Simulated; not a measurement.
# Se2Rh2, PBE: a self-consistent calculation at fixed positions

Program: an electronic-structure code (development build), plane waves with its own PAW datasets. The cell is strained, with displaced atoms. It was generated, and needn't be a real material.

## Input

Lengths are in Å, energies in eV and positions fractional. Keys for the starting density, mixing and convergence are left out.

```yaml
crystal:
  lattice:
    - [1.777294, 3.071034, 0.007087]
    - [-1.787765, 3.07708, -0.000944]
    - [0.012168, 0.005373, 5.406783]
  atoms:
    - { symbol: Se, position: [0.375537, 0.326176, 0.272514] }
    - { symbol: Se, position: [0.671264, 0.602255, 0.784797] }
    - { symbol: Rh, position: [0.989983, 0.996976, 0.016685] }
    - { symbol: Rh, position: [0.023475, 0.963604, 0.525688] }
kpoints:
  mp_grid: { grid: [6, 6, 4], shift: [0.0, 0.5, 0.0] }
magnetization:
  spin_polarized: false
scf:
  occupations: { method: fermi_dirac }
  lower_state_search: "off"
hamiltonian:
  pseudopotentials: { kind: paw }
  xc: pbe
basis:
  ecutwfc: 420
```

## Result

- Free energy: -23743.5802 eV per cell, -5935.8950 eV per atom (its zero depends on the PAW datasets)
- Energy extrapolated to zero smearing: -23743.5340 eV per cell
- Valence electrons: 66
- k-points at the start of the run: 72
- Spin: not polarised

Electrons near each atom are the smooth valence density's integral over a sphere (radii in Å: Se 1.40, Rh 1.40). The spheres may overlap, only waves up to 11 Å⁻¹ are summed, and the values aren't ionic charges.

| Atom | Electrons |
|---|---|
| Se 1 | 15.55 |
| Se 2 | 15.64 |
| Rh 3 | 16.84 |
| Rh 4 | 16.69 |

Long-wave Fourier components of the smooth valence density, as its integral over the cell times exp(-iG·r), in electrons:

| h k l | d, Å | Re | Im |
|---|---|---|---|
| 0 0 1 | 5.407 | 1.16 | 0.62 |
| 0 1 0 | 3.089 | 7.78 | -0.51 |
| 1 0 0 | 3.079 | 8.74 | 1.03 |
| 1 1 0 | 3.074 | 16.9 | 1.40 |
| 0 0 2 | 2.703 | 0.09 | 1.95 |
| 0 1 -1 | 2.685 | 14.3 | 3.31 |
| 1 0 1 | 2.682 | -15.2 | 7.88 |
| 0 1 1 | 2.679 | -15.8 | -2.20 |
| 1 1 1 | 2.675 | 19.3 | -1.41 |
| 1 0 -1 | 2.670 | 15.4 | 2.00 |
| 1 1 -1 | 2.670 | -18.9 | -5.55 |
| 0 1 -2 | 2.037 | 21.9 | 11.3 |
| 1 0 2 | 2.037 | 20.3 | -8.21 |
| 1 1 2 | 2.032 | 18.0 | -3.82 |

This state isn't known to be the ground state.
